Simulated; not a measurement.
# Rh6P4Ga, PBE: a self-consistent calculation at fixed positions

Program: an electronic-structure code (development build), plane waves with its own PAW datasets. The cell is a stack of two films. It was generated, and needn't be a real material.

## Input

Lengths are in Å, energies in eV and positions fractional. Keys for the starting density, mixing and convergence are left out.

```yaml
crystal:
  lattice:
    - [4.024901, -0.003327, -0.127425]
    - [2.015332, -3.455938, 0.054182]
    - [-0.445096, -0.475514, 13.339664]
  atoms:
    - { symbol: Rh, position: [0.478796, 0.318665, 0.175241] }
    - { symbol: Rh, position: [0.845663, 0.632036, 0.419445] }
    - { symbol: Rh, position: [0.140813, 0.988785, 0.653829] }
    - { symbol: Rh, position: [0.82466, 0.642764, 0.056404] }
    - { symbol: Rh, position: [0.152506, 0.980114, 0.296764] }
    - { symbol: Rh, position: [0.496375, 0.303977, 0.531305] }
    - { symbol: P, position: [0.185703, 0.960897, 0.123516] }
    - { symbol: P, position: [0.49284, 0.296678, 0.355048] }
    - { symbol: P, position: [0.837101, 0.632258, 0.596209] }
    - { symbol: Ga, position: [0.491463, 0.119048, 0.827128] }
    - { symbol: P, position: [0.83554, 0.465219, 0.887959] }
kpoints:
  mp_grid: { grid: [5, 5, 2], shift: [0.0, 0.5, 0.0] }
magnetization:
  spin_polarized: false
scf:
  occupations: { method: fermi_dirac }
  lower_state_search: "off"
hamiltonian:
  pseudopotentials: { kind: paw }
  xc: pbe
basis:
  ecutwfc: 420
```

## Result

- Free energy: -45228.1653 eV per cell, -4111.6514 eV per atom (its zero depends on the PAW datasets)
- Energy extrapolated to zero smearing: -45228.0760 eV per cell
- Valence electrons: 135
- k-points at the start of the run: 26
- Spin: not polarised

Electrons near each atom are the smooth valence density's integral over a sphere (radii in Å: Rh 1.40, P 1.39, Ga 1.40). The spheres may overlap, only waves up to 11 Å⁻¹ are summed, and the values aren't ionic charges.

| Atom | Electrons |
|---|---|
| Rh 1 | 16.54 |
| Rh 2 | 16.49 |
| Rh 3 | 16.27 |
| Rh 4 | 16.31 |
| Rh 5 | 16.51 |
| Rh 6 | 16.48 |
| P 7 | 5.13 |
| P 8 | 5.24 |
| P 9 | 5.07 |
| Ga 10 | 11.95 |
| P 11 | 4.53 |

Long-wave Fourier components of the smooth valence density, as its integral over the cell times exp(-iG·r), in electrons:

| h k l | d, Å | Re | Im |
|---|---|---|---|
| 0 0 1 | 13.295 | -15.8 | -17.6 |
| 0 0 2 | 6.647 | 1.17 | -11.2 |
| 0 0 3 | 4.432 | -5.96 | -2.80 |
| 1 1 0 | 3.480 | -8.58 | 5.06 |
| 1 0 0 | 3.464 | -5.87 | 0.81 |
| 0 1 0 | 3.448 | 4.13 | -8.69 |
| 1 0 -1 | 3.429 | -5.27 | 10.5 |
| 0 1 1 | 3.396 | 0.98 | 14.6 |
| 1 1 -1 | 3.384 | -12.6 | 3.01 |
| 1 1 1 | 3.349 | -9.52 | -3.36 |
| 0 0 4 | 3.324 | -13.8 | -11.9 |
| 0 1 -1 | 3.282 | -8.36 | -8.41 |
| 1 0 1 | 3.280 | -1.40 | 3.66 |
| 1 0 -2 | 3.194 | 8.95 | 23.0 |

This state isn't known to be the ground state.
